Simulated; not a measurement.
# Sn2Co6, PBEsol: a self-consistent calculation at fixed positions

Program: an electronic-structure code (development build), plane waves with its own PAW datasets. The cell is a known structure type with other elements put in, at an estimated volume. It was generated, and needn't be a real material.

## Input

Lengths are in Å, energies in eV and positions fractional. Keys for the starting density, mixing and convergence are left out.

```yaml
crystal:
  lattice:
    - [4.91922267, 0.0, 0.0]
    - [0.0, 4.91922267, 0.0]
    - [0.0, 0.0, 4.91922267]
  atoms:
    - { symbol: Sn, position: [0.0, 0.0, 0.0] }
    - { symbol: Sn, position: [0.5, 0.5, 0.5] }
    - { symbol: Co, position: [0.25, 0.0, 0.5] }
    - { symbol: Co, position: [0.5, 0.75, 0.0] }
    - { symbol: Co, position: [0.75, 0.0, 0.5] }
    - { symbol: Co, position: [0.5, 0.25, 0.0] }
    - { symbol: Co, position: [0.0, 0.5, 0.75] }
    - { symbol: Co, position: [0.0, 0.5, 0.25] }
kpoints:
  mp_grid: { grid: [4, 4, 4], shift: [0.0, 0.0, 0.0] }
magnetization:
  spin_polarized: false
scf:
  occupations: { method: fermi_dirac, width: 0.0157 }
  lower_state_search: "off"
hamiltonian:
  pseudopotentials: { kind: paw }
  xc: pbesol
basis:
  ecutwfc: 420
```

## Result

- Free energy: -42453.3463 eV per cell, -5306.6683 eV per atom (its zero depends on the PAW datasets)
- Energy extrapolated to zero smearing: -42453.3347 eV per cell
- Valence electrons: 130
- k-points at the start of the run: 10
- Spin: not polarised

Electrons near each atom are the smooth valence density's integral over a sphere (radii in Å: Sn 1.40, Co 1.39). The spheres may overlap, only waves up to 11 Å⁻¹ are summed, and the values aren't ionic charges.

| Atom | Electrons |
|---|---|
| Sn 1 | 12.35 |
| Sn 2 | 12.35 |
| Co 3 | 16.47 |
| Co 4 | 16.47 |
| Co 5 | 16.47 |
| Co 6 | 16.47 |
| Co 7 | 16.47 |
| Co 8 | 16.47 |

Long-wave Fourier components of the smooth valence density, as its integral over the cell times exp(-iG·r), in electrons:

| h k l | d, Å | Re | Im |
|---|---|---|---|
| 0 1 1 | 3.478 | -8.71 | 0.00 |
| 0 1 -1 | 3.478 | -8.71 | 0.00 |
| 1 0 1 | 3.478 | -8.71 | 0.00 |
| 1 0 -1 | 3.478 | -8.71 | 0.00 |
| 1 1 0 | 3.478 | -8.71 | 0.00 |
| 1 -1 0 | 3.478 | -8.71 | 0.00 |
| 0 0 2 | 2.460 | 35.9 | 0.00 |
| 0 2 0 | 2.460 | 35.9 | 0.00 |
| 2 0 0 | 2.460 | 35.9 | 0.00 |
| 0 1 2 | 2.200 | 41.2 | 0.00 |
| 0 1 -2 | 2.200 | 41.2 | 0.00 |
| 0 2 1 | 2.200 | -41.2 | 0.00 |
| 0 2 -1 | 2.200 | -41.2 | 0.00 |
| 1 0 2 | 2.200 | -41.2 | 0.00 |

This state isn't known to be the ground state.
